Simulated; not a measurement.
# Cl2N2Zr2, PBE: a self-consistent calculation at fixed positions

Program: an electronic-structure code (development build), plane waves with its own PAW datasets. The cell is strained, with displaced atoms. It was generated, and needn't be a real material.

## Input

Lengths are in Å, energies in eV and positions fractional. Keys for the starting density, mixing and convergence are left out.

```yaml
crystal:
  lattice:
    - [1.752574, 3.059111, -0.017442]
    - [-1.796043, 3.084208, -0.002063]
    - [-0.024874, -2.076595, 9.174576]
  atoms:
    - { symbol: Cl, position: [0.389642, 0.381487, 0.161239] }
    - { symbol: Cl, position: [0.644899, 0.600155, 0.847052] }
    - { symbol: "N", position: [0.181012, 0.196019, 0.602472] }
    - { symbol: "N", position: [0.803365, 0.794106, 0.388619] }
    - { symbol: Zr, position: [0.135117, 0.105176, 0.356033] }
    - { symbol: Zr, position: [0.849411, 0.893299, 0.638314] }
kpoints:
  mp_grid: { grid: [6, 6, 2], shift: [0.5, 0.0, 0.0] }
magnetization:
  spin_polarized: false
scf:
  occupations: { method: fermi_dirac }
  lower_state_search: "off"
hamiltonian:
  pseudopotentials: { kind: paw }
  xc: pbe
basis:
  ecutwfc: 420
```

## Result

- Free energy: -11305.0197 eV per cell, -1884.1700 eV per atom (its zero depends on the PAW datasets)
- Energy extrapolated to zero smearing: -11305.0197 eV per cell
- Valence electrons: 48
- k-points at the start of the run: 36
- Spin: not polarised

Electrons near each atom are the smooth valence density's integral over a sphere (radii in Å: Cl 1.28, N 1.02, Zr 1.40). The spheres may overlap, only waves up to 11 Å⁻¹ are summed, and the values aren't ionic charges.

| Atom | Electrons |
|---|---|
| Cl 1 | 6.27 |
| Cl 2 | 6.23 |
| N 3 | 5.11 |
| N 4 | 5.11 |
| Zr 5 | 10.44 |
| Zr 6 | 10.38 |

Long-wave Fourier components of the smooth valence density, as the integral over the cell of the density times exp(-iG·r), in electrons:

| h k l | d, Å | Re | Im |
|---|---|---|---|
| 0 0 1 | 9.168 | -14.1 | -0.64 |
| 0 0 2 | 4.584 | -5.49 | 0.25 |
| 0 1 0 | 3.074 | 6.12 | -0.22 |
| 0 0 3 | 3.056 | 6.62 | 1.38 |
| 1 1 -1 | 3.055 | 5.07 | 0.56 |
| 1 0 0 | 3.032 | 5.15 | 1.02 |
| 0 1 -1 | 3.014 | -5.46 | 0.05 |
| 1 1 0 | 2.993 | -4.82 | -0.47 |
| 1 0 -1 | 2.988 | -2.20 | -0.19 |
| 0 1 1 | 2.824 | -14.5 | -0.30 |
| 1 1 -2 | 2.811 | -13.8 | -0.12 |
| 1 0 1 | 2.780 | -14.9 | 0.24 |
| 0 1 -2 | 2.690 | 3.86 | 0.67 |
| 1 0 -2 | 2.682 | 2.74 | -0.49 |

This state isn't known to be the ground state.
